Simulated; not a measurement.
# Se8Ge4, PBEsol: a self-consistent calculation at fixed positions

Program: an electronic-structure code (development build), plane waves with its own PAW datasets. The cell is a known structure type with other elements put in, at an estimated volume. It was generated, and needn't be a real material.

## Input

Lengths are in Å, energies in eV and positions fractional. Keys for the starting density, mixing and convergence are left out.

```yaml
crystal:
  lattice:
    - [6.765256, 0.0, 0.0]
    - [-1.711719, 6.419582, 0.0]
    - [-0.214617, -3.440373, 5.812326]
  atoms:
    - { symbol: Se, position: [0.7089, 0.4893, 0.1221] }
    - { symbol: Se, position: [0.2911, 0.5107, 0.8779] }
    - { symbol: Se, position: [0.2228, 0.4875, 0.36] }
    - { symbol: Se, position: [0.7772, 0.5125, 0.64] }
    - { symbol: Ge, position: [0.4937, 0.3038, 0.302] }
    - { symbol: Ge, position: [0.5063, 0.6962, 0.698] }
    - { symbol: Se, position: [0.222, 0.983, 0.362] }
    - { symbol: Se, position: [0.778, 0.017, 0.638] }
    - { symbol: Ge, position: [0.4943, 0.7474, 0.3027] }
    - { symbol: Ge, position: [0.5057, 0.2526, 0.6973] }
    - { symbol: Se, position: [0.7089, 0.9893, 0.1221] }
    - { symbol: Se, position: [0.2911, 0.0107, 0.8779] }
kpoints:
  mp_grid: { grid: [3, 3, 3], shift: [0.0, 0.5, 0.5] }
magnetization:
  spin_polarized: false
scf:
  occupations: { method: fermi_dirac, width: 0.0467 }
  lower_state_search: "off"
hamiltonian:
  pseudopotentials: { kind: paw }
  xc: pbesol
basis:
  ecutwfc: 420
```

## Result

- Free energy: -60404.9536 eV per cell, -5033.7461 eV per atom (its zero depends on the PAW datasets)
- Energy extrapolated to zero smearing: -60404.9233 eV per cell
- Valence electrons: 184
- k-points at the start of the run: 14
- Spin: not polarised

Electrons near each atom are the smooth valence density's integral over a sphere (radii in Å: Se 1.40, Ge 1.40). The spheres may overlap, only waves up to 11 Å⁻¹ are summed, and the values aren't ionic charges.

| Atom | Electrons |
|---|---|
| Se 1 | 15.09 |
| Se 2 | 15.09 |
| Se 3 | 15.08 |
| Se 4 | 15.08 |
| Ge 5 | 13.23 |
| Ge 6 | 13.23 |
| Se 7 | 14.94 |
| Se 8 | 14.94 |
| Ge 9 | 13.19 |
| Ge 10 | 13.19 |
| Se 11 | 14.95 |
| Se 12 | 14.95 |

Long-wave Fourier components of the smooth valence density, as its integral over the cell times exp(-iG·r), in electrons:

| h k l | d, Å | Re | Im |
|---|---|---|---|
| 1 0 0 | 6.424 | -55.2 | 0.00 |
| 0 0 1 | 5.812 | -11.4 | 0.00 |
| 0 1 -1 | 5.713 | 0.65 | 0.00 |
| 0 1 0 | 5.524 | -8.33 | 0.00 |
| 1 -1 0 | 5.037 | 7.72 | 0.00 |
| 1 0 -1 | 4.771 | 5.17 | 0.00 |
| 1 -1 1 | 4.603 | -0.56 | 0.00 |
| 1 1 -1 | 3.998 | -2.51 | 0.00 |
| 1 0 1 | 3.961 | -6.34 | 0.00 |
| 1 1 0 | 3.662 | 8.17 | 0.00 |
| 0 1 -2 | 3.377 | 7.77 | 0.00 |
| 1 -1 -1 | 3.318 | -3.38 | 0.00 |
| 0 1 1 | 3.260 | 3.58 | 0.00 |
| 2 -1 0 | 3.253 | -7.11 | 0.00 |

This state isn't known to be the ground state.
